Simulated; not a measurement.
# Cu4Tm2Ge4, r2SCAN: a self-consistent calculation at fixed positions

Program: an electronic-structure code (development build), plane waves with its own PAW datasets. The cell is a slab in vacuum. It was generated, and needn't be a real material.

## Input

Lengths are in Å, energies in eV and positions fractional. Keys for the starting density, mixing and convergence are left out.

```yaml
crystal:
  lattice:
    - [3.96337, 0.0, 0.0]
    - [1.949688, -5.51284, 0.0]
    - [0.0, 0.0, 14.895083]
  atoms:
    - { symbol: Cu, position: [0.317029, 0.294685, 0.064158] }
    - { symbol: Cu, position: [0.273949, 0.556098, 0.318513] }
    - { symbol: Cu, position: [0.549127, 0.890873, 0.120639] }
    - { symbol: Cu, position: [0.464762, 0.150851, 0.364617] }
    - { symbol: Tm, position: [0.886023, 0.219439, 0.209747] }
    - { symbol: Tm, position: [0.817686, 0.508149, 0.463866] }
    - { symbol: Ge, position: [0.756609, 0.546844, 0.027889] }
    - { symbol: Ge, position: [0.59934, 0.818067, 0.265091] }
    - { symbol: Ge, position: [0.177807, 0.675669, 0.148166] }
    - { symbol: Ge, position: [0.11827, 0.935766, 0.395508] }
kpoints:
  mp_grid: { grid: [5, 3, 1], shift: [0.5, 0.5, 0.0] }
magnetization:
  spin_polarized: false
scf:
  occupations: { method: fermi_dirac }
  lower_state_search: standard
hamiltonian:
  pseudopotentials: { kind: paw }
  xc: r2scan
basis:
  ecutwfc: 500
```

## Result

- Free energy: -69579.4728 eV per cell, -6957.9473 eV per atom (its zero depends on the PAW datasets)
- Energy extrapolated to zero smearing: -69579.1388 eV per cell
- Valence electrons: 178
- k-points at the start of the run: 8
- Spin: not polarised

Electrons near each atom are the smooth valence density's integral over a sphere (radii in Å: Cu 1.40, Tm 1.40, Ge 1.40). The spheres may overlap, only waves up to 11 Å⁻¹ are summed, and the values aren't ionic charges.

| Atom | Electrons |
|---|---|
| Cu 1 | 18.61 |
| Cu 2 | 18.78 |
| Cu 3 | 19.12 |
| Cu 4 | 18.91 |
| Tm 5 | 20.85 |
| Tm 6 | 20.79 |
| Ge 7 | 12.89 |
| Ge 8 | 13.28 |
| Ge 9 | 13.16 |
| Ge 10 | 13.16 |

Long-wave Fourier components of the smooth valence density, as the integral over the cell of the density times exp(-iG·r), in electrons:

| h k l | d, Å | Re | Im |
|---|---|---|---|
| 0 0 1 | 14.895 | 4.01 | -114 |
| 0 0 2 | 7.447 | -1.08 | -2.01 |
| 0 1 0 | 5.513 | -14.3 | -1.95 |
| 0 1 1 | 5.170 | 1.89 | -5.97 |
| 0 1 -1 | 5.170 | 1.03 | 3.39 |
| 0 0 3 | 4.965 | 4.20 | -41.8 |
| 0 1 2 | 4.431 | -20.9 | -6.34 |
| 0 1 -2 | 4.431 | -27.5 | -2.33 |
| 1 0 0 | 3.737 | -14.6 | -1.37 |
| 0 0 4 | 3.724 | -14.2 | -8.02 |
| 1 1 0 | 3.723 | -21.4 | -8.04 |
| 0 1 3 | 3.689 | -6.98 | -6.95 |
| 0 1 -3 | 3.689 | -1.27 | -9.20 |
| 1 0 1 | 3.624 | -20.0 | 8.73 |

This state isn't known to be the ground state. Spin polarisation was switched off, and a magnetic state may lie much lower.
